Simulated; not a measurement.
# GeCu, a composed functional: a self-consistent calculation at fixed positions

Program: an electronic-structure code (development build), plane waves with its own PAW datasets. The cell is a known structure type with other elements put in, then strained and with its atoms displaced. It was generated, and needn't be a real material.

## Input

Lengths are in Å, energies in eV and positions fractional. Keys for the starting density, mixing and convergence are left out.

```yaml
crystal:
  lattice:
    - [-0.048666, 2.639955, 2.638498]
    - [2.50976, 0.083013, 2.506819]
    - [2.593393, 2.591909, -0.00062]
  atoms:
    - { symbol: Ge, position: [0.990715, 0.991584, 0.998835] }
    - { symbol: Cu, position: [0.311853, 0.232549, 0.199435], spin: 1.0 }
kpoints:
  mp_grid: { grid: [4, 4, 4], shift: [0, 0, 0] }
magnetization:
  spin_polarized: true
scf:
  occupations: { method: fermi_dirac }
hamiltonian:
  pseudopotentials: { kind: paw }
  xc:
    exchange: pbe
    correlation: pbe
    exx: { coeff: 0.145, omega: 0.236 }
basis:
  ecutwfc: 420
```

## Result

The hybrid ran on the mesh above. Its free energy and density were then corrected to a 6×6×6 mesh, by adding the change that a PBE run showed between the two meshes.

- Free energy: -10918.3073 eV per cell, -5459.1536 eV per atom (its zero depends on the PAW datasets)
- Valence electrons: 33
- k-points at the start of the run: 36
- Spin: collinear, with every site's spin moment under 0.01 μB

Electrons near each atom are the smooth valence density's integral over a sphere (radii in Å: Ge 1.40, Cu 1.40). The spheres may overlap, only waves up to 11 Å⁻¹ are summed, and the values aren't ionic charges.

| Atom | Electrons |
|---|---|
| Ge 1 | 13.31 |
| Cu 2 | 19.12 |

Long-wave Fourier components of the smooth valence density, as its integral over the cell times exp(-iG·r), in electrons:

| h k l | d, Å | Re | Im |
|---|---|---|---|
| 1 0 0 | 3.060 | 4.11 | -13.0 |
| 0 0 1 | 2.985 | 14.1 | -13.7 |
| 1 1 1 | 2.984 | 8.97 | 15.7 |
| 0 1 0 | 2.857 | 10.9 | -13.6 |
| 0 1 1 | 2.573 | -3.50 | -5.05 |
| 1 0 1 | 2.572 | -4.68 | 1.52 |
| 1 1 0 | 2.568 | -4.22 | 4.71 |
| 1 0 -1 | 1.867 | 15.0 | -6.60 |
| 2 1 1 | 1.866 | 16.8 | -2.46 |
| 1 1 2 | 1.833 | 16.7 | 4.54 |
| 1 -1 0 | 1.805 | 15.8 | -4.93 |
| 1 2 1 | 1.772 | 16.7 | 2.64 |
| 0 1 -1 | 1.772 | 16.6 | -1.82 |
| 2 1 0 | 1.592 | 11.6 | 8.22 |

This state isn't known to be the ground state.
